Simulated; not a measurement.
# Ru4Nd4Dy2, RPBE: a self-consistent calculation at fixed positions

Program: an electronic-structure code (development build), plane waves with its own PAW datasets. The cell is a known structure type with other elements put in, then strained and with its atoms displaced. It was generated, and needn't be a real material.

## Input

Lengths are in Å, energies in eV and positions fractional. Keys for the starting density, mixing and convergence are left out.

```yaml
crystal:
  lattice:
    - [8.375955, 0.1503, -0.142145]
    - [0.1503, 8.393195, 0.120145]
    - [-0.070139, 0.059284, 3.988029]
  atoms:
    - { symbol: Ru, position: [0.382868, 0.866108, 0.000779] }
    - { symbol: Ru, position: [0.115695, 0.367242, 0.962512] }
    - { symbol: Ru, position: [0.635436, 0.1387, 0.01969] }
    - { symbol: Ru, position: [0.877863, 0.627412, 0.01528] }
    - { symbol: Nd, position: [0.184148, 0.682042, 0.52299] }
    - { symbol: Nd, position: [0.346711, 0.158607, 0.493376] }
    - { symbol: Nd, position: [0.820172, 0.340821, 0.486056] }
    - { symbol: Nd, position: [0.685901, 0.824931, 0.451338] }
    - { symbol: Dy, position: [0.00179, 0.992716, 0.997149] }
    - { symbol: Dy, position: [0.504395, 0.502928, 0.991503] }
kpoints:
  mp_grid: { grid: [2, 2, 5], shift: [0.0, 0.5, 0.0] }
magnetization:
  spin_polarized: false
scf:
  occupations: { method: fermi_dirac }
  lower_state_search: "off"
hamiltonian:
  pseudopotentials: { kind: paw }
  xc: rpbe
basis:
  ecutwfc: 420
```

## Result

- Free energy: -74128.4022 eV per cell, -7412.8402 eV per atom (its zero depends on the PAW datasets)
- Energy extrapolated to zero smearing: -74126.5045 eV per cell
- Valence electrons: 160
- k-points at the start of the run: 10
- Spin: not polarised

Electrons near each atom are the smooth valence density's integral over a sphere (radii in Å: Ru 1.40, Nd 1.40, Dy 1.40). The spheres may overlap, only waves up to 11 Å⁻¹ are summed, and the values aren't ionic charges.

| Atom | Electrons |
|---|---|
| Ru 1 | 14.91 |
| Ru 2 | 14.81 |
| Ru 3 | 14.90 |
| Ru 4 | 14.91 |
| Nd 5 | 11.50 |
| Nd 6 | 11.48 |
| Nd 7 | 11.52 |
| Nd 8 | 11.52 |
| Dy 9 | 17.83 |
| Dy 10 | 17.85 |

Long-wave Fourier components of the smooth valence density, as its integral over the cell times exp(-iG·r), in electrons:

| h k l | d, Å | Re | Im |
|---|---|---|---|
| 0 1 0 | 8.386 | -0.36 | 2.05 |
| 1 0 0 | 8.368 | -0.68 | 3.06 |
| 1 1 0 | 6.035 | -0.11 | -1.44 |
| 1 -1 0 | 5.818 | -4.34 | -3.03 |
| 0 2 0 | 4.193 | 6.41 | 1.37 |
| 2 0 0 | 4.184 | 10.5 | 1.22 |
| 0 0 1 | 3.985 | 42.8 | -1.37 |
| 1 2 0 | 3.805 | 8.25 | 3.87 |
| 2 1 0 | 3.800 | -11.7 | -0.16 |
| 1 -2 0 | 3.695 | -5.70 | -3.26 |
| 2 -1 0 | 3.690 | 10.8 | 2.18 |
| 1 0 -1 | 3.648 | -5.70 | -1.81 |
| 0 1 1 | 3.642 | 1.27 | -3.73 |
| 0 1 -1 | 3.558 | -2.54 | 3.91 |

This state isn't known to be the ground state.
